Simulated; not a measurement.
# Ag2Sb2Li4, PBE with spin-orbit coupling: a self-consistent calculation at fixed positions

Program: an electronic-structure code (development build), plane waves with its own PAW datasets. The cell is strained, with displaced atoms. It was generated, and needn't be a real material.

## Input

Lengths are in Å, energies in eV and positions fractional. Keys for the starting density, mixing and convergence are left out.

```yaml
crystal:
  lattice:
    - [-3.527219, -0.004411, 3.300239]
    - [3.303126, 0.024644, 3.076146]
    - [0.029055, 6.763236, 0.020234]
  atoms:
    - { symbol: Ag, position: [0.042476, 0.584285, 0.747995] }
    - { symbol: Ag, position: [0.50208, 0.032859, 0.291001] }
    - { symbol: Sb, position: [0.076124, 0.949915, 0.008899] }
    - { symbol: Sb, position: [0.499367, 0.520496, 0.507397] }
    - { symbol: Li, position: [0.024251, 0.532728, 0.272967] }
    - { symbol: Li, position: [0.532593, 0.035039, 0.721645] }
    - { symbol: Li, position: [0.019947, 0.962984, 0.473742] }
    - { symbol: Li, position: [0.423451, 0.490922, 0.970442] }
kpoints:
  mp_grid: { grid: [4, 4, 3], shift: [0.0, 0.5, 0.5] }
magnetization:
  noncollinear: true
  spin_orbit: true
scf:
  occupations: { method: fermi_dirac, width: 0.0492 }
hamiltonian:
  pseudopotentials: { kind: paw_fr }
  xc: pbe
basis:
  ecutwfc: 420
```

## Result

- Free energy: -28980.5235 eV per cell, -3622.5654 eV per atom (its zero depends on the PAW datasets)
- Energy extrapolated to zero smearing: -28980.5234 eV per cell
- Valence electrons: 80
- k-points at the start of the run: 24
- Spin: spinor wavefunctions, with every site's spin moment under 0.01 μB

Electrons near each atom are the smooth valence density's integral over a sphere (radii in Å: Ag 1.40, Sb 1.40, Li 1.40). The spheres may overlap, only waves up to 11 Å⁻¹ are summed, and the values aren't ionic charges.

| Atom | Electrons |
|---|---|
| Ag 1 | 18.24 |
| Ag 2 | 18.15 |
| Sb 3 | 13.31 |
| Sb 4 | 13.28 |
| Li 5 | 2.75 |
| Li 6 | 2.74 |
| Li 7 | 2.73 |
| Li 8 | 2.74 |

Long-wave Fourier components of the smooth valence density, as the integral over the cell of the density times exp(-iG·r), in electrons:

| h k l | d, Å | Re | Im |
|---|---|---|---|
| 0 0 1 | 6.763 | -5.43 | 0.48 |
| 1 0 0 | 4.819 | -1.63 | -10.9 |
| 0 1 0 | 4.503 | 1.31 | 10.2 |
| 1 0 -1 | 3.927 | 17.0 | -28.4 |
| 1 0 1 | 3.922 | 23.4 | 17.0 |
| 0 1 1 | 3.766 | 3.78 | -22.0 |
| 0 1 -1 | 3.730 | 21.8 | 25.8 |
| 1 -1 0 | 3.409 | -10.4 | -12.0 |
| 0 0 2 | 3.381 | -6.10 | 5.60 |
| 1 1 0 | 3.183 | -3.57 | 12.3 |
| 1 -1 -1 | 3.055 | 1.07 | -5.36 |
| 1 -1 1 | 3.033 | 1.48 | -5.53 |
| 1 1 1 | 2.887 | -3.05 | 2.35 |
| 1 1 -1 | 2.873 | 9.79 | -3.59 |

This state isn't known to be the ground state.
